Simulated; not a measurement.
# Se8Re4, PBE: a self-consistent calculation at fixed positions

Program: an electronic-structure code (development build), plane waves with its own PAW datasets. The cell is strained, with displaced atoms. It was generated, and needn't be a real material.

## Input

Lengths are in Å, energies in eV and positions fractional. Keys for the starting density, mixing and convergence are left out.

```yaml
crystal:
  lattice:
    - [6.464767, -0.006471, 0.024501]
    - [-3.08072, 5.698792, -0.069419]
    - [-0.180357, -2.128992, 6.414495]
  atoms:
    - { symbol: Se, position: [0.34893, 0.471557, 0.224318] }
    - { symbol: Se, position: [0.628367, 0.501413, 0.742503] }
    - { symbol: Re, position: [0.285039, 0.310314, 0.512972] }
    - { symbol: Re, position: [0.714949, 0.696209, 0.505608] }
    - { symbol: Se, position: [0.360735, 0.978184, 0.191744] }
    - { symbol: Se, position: [0.631406, 0.993534, 0.763575] }
    - { symbol: Se, position: [0.115747, 0.976031, 0.70994] }
    - { symbol: Se, position: [0.874515, 0.01903, 0.280366] }
    - { symbol: Se, position: [0.104425, 0.473295, 0.694582] }
    - { symbol: Se, position: [0.869099, 0.519546, 0.285989] }
    - { symbol: Re, position: [0.341284, 0.763887, 0.500671] }
    - { symbol: Re, position: [0.70745, 0.243295, 0.495213] }
kpoints:
  mp_grid: { grid: [3, 4, 3], shift: [0.5, 0.5, 0.0] }
magnetization:
  spin_polarized: false
scf:
  occupations: { method: fermi_dirac }
  lower_state_search: "off"
hamiltonian:
  pseudopotentials: { kind: paw }
  xc: pbe
basis:
  ecutwfc: 420
```

## Result

- Free energy: -87222.8099 eV per cell, -7268.5675 eV per atom (its zero depends on the PAW datasets)
- Energy extrapolated to zero smearing: -87222.7895 eV per cell
- Valence electrons: 188
- k-points at the start of the run: 18
- Spin: not polarised

Electrons near each atom are the smooth valence density's integral over a sphere (radii in Å: Se 1.40, Re 1.40). The spheres may overlap, only waves up to 11 Å⁻¹ are summed, and the values aren't ionic charges.

| Atom | Electrons |
|---|---|
| Se 1 | 15.45 |
| Se 2 | 15.94 |
| Re 3 | 14.37 |
| Re 4 | 14.47 |
| Se 5 | 14.96 |
| Se 6 | 15.54 |
| Se 7 | 15.21 |
| Se 8 | 15.24 |
| Se 9 | 15.78 |
| Se 10 | 15.53 |
| Re 11 | 14.21 |
| Re 12 | 14.17 |

Long-wave Fourier components of the smooth valence density, as its integral over the cell times exp(-iG·r), in electrons:

| h k l | d, Å | Re | Im |
|---|---|---|---|
| 0 0 1 | 6.393 | -58.2 | 1.53 |
| 1 0 0 | 5.589 | -10.7 | 2.18 |
| 1 -1 0 | 5.495 | 1.79 | 3.64 |
| 0 1 0 | 5.388 | -6.86 | 0.08 |
| 0 1 -1 | 4.996 | 14.0 | -0.01 |
| 1 0 -1 | 4.647 | 3.33 | -4.18 |
| 1 -1 1 | 4.522 | -2.80 | -2.61 |
| 1 -1 -1 | 3.885 | -3.63 | -4.94 |
| 1 0 1 | 3.874 | -4.08 | -6.26 |
| 0 1 1 | 3.586 | 10.1 | 0.68 |
| 0 1 -2 | 3.251 | -4.07 | -0.41 |
| 1 1 -1 | 3.240 | -3.85 | 2.77 |
| 2 -1 0 | 3.231 | 10.1 | -3.26 |
| 0 0 2 | 3.197 | -45.6 | -15.4 |

This state isn't known to be the ground state.
